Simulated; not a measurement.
# CrClSr2, PBE: a self-consistent calculation at fixed positions

Program: an electronic-structure code (development build), plane waves with its own PAW datasets. The cell is a known structure type with other elements put in, at an estimated volume. It was generated, and needn't be a real material.

## Input

Lengths are in Å, energies in eV and positions fractional. Keys for the starting density, mixing and convergence are left out.

```yaml
crystal:
  lattice:
    - [1.98127613, 3.43166471, 0.0]
    - [-1.98127613, 3.43166471, 0.0]
    - [0.0, -2.28777614, 7.09837577]
  atoms:
    - { symbol: Cr, position: [0.5, 0.5, 0.5], spin: 3, spin_axis: [1.0, 0.0, 0.0] }
    - { symbol: Cl, position: [0.0, 0.0, 0.0] }
    - { symbol: Sr, position: [0.2308, 0.2308, 0.6924] }
    - { symbol: Sr, position: [0.7692, 0.7692, 0.3076] }
kpoints:
  mp_grid: { grid: [5, 5, 3], shift: [0.0, 0.0, 0.0] }
magnetization:
  noncollinear: true
  spin_orbit: false
  spin_spiral: { q: [0.0, 0.0, 0.0] }
scf:
  occupations: { method: fermi_dirac, width: 0.1094 }
hamiltonian:
  pseudopotentials: { kind: paw }
  xc: pbe
basis:
  ecutwfc: 420
```

## Result

- Free energy: -11544.2029 eV per cell, -2886.0507 eV per atom (its zero depends on the PAW datasets)
- Energy extrapolated to zero smearing: -11544.1445 eV per cell
- Valence electrons: 41
- k-points at the start of the run: 24
- Spin: spinor wavefunctions

Electrons near each atom are the smooth valence density's integral over a sphere (radii in Å: Cr 1.40, Cl 1.28, Sr 1.40). The spheres may overlap, only waves up to 11 Å⁻¹ are summed, and the values aren't ionic charges. The spin moments are the program's own, under a smooth weight round each atom that overlaps its neighbours', so an atom can show some of a neighbour's spin and they needn't add up to the total. Each is in the spiral's frame at its atom.

| Atom | Electrons | Spin moment (x, y, z), μB |
|---|---|---|
| Cr 1 | 13.52 | 3.08, 0.00, 0.00 |
| Cl 2 | 6.22 | 0.01, 0.00, 0.00 |
| Sr 3 | 8.32 | 0.09, 0.00, 0.00 |
| Sr 4 | 8.32 | 0.09, 0.00, 0.00 |

Long-wave Fourier components of the smooth valence density, as its integral over the cell times exp(-iG·r), in electrons:

| h k l | d, Å | Re | Im |
|---|---|---|---|
| 0 0 1 | 7.098 | -12.8 | 0.00 |
| 0 0 2 | 3.549 | 6.55 | 0.00 |
| 0 1 0 | 3.388 | -4.72 | 0.00 |
| 1 1 -1 | 3.388 | -4.72 | 0.00 |
| 1 0 0 | 3.388 | -4.72 | 0.00 |
| 0 1 -1 | 3.266 | 4.02 | 0.00 |
| 1 1 0 | 3.266 | 4.02 | 0.00 |
| 1 0 -1 | 3.266 | 4.02 | 0.00 |
| 0 1 1 | 2.884 | 20.3 | 0.00 |
| 1 0 1 | 2.884 | 20.3 | 0.00 |
| 1 1 -2 | 2.884 | 20.3 | 0.00 |
| 0 1 -2 | 2.672 | -1.35 | 0.00 |
| 1 1 1 | 2.672 | -1.35 | 0.00 |
| 1 0 -2 | 2.672 | -1.35 | 0.00 |

This state isn't known to be the ground state.
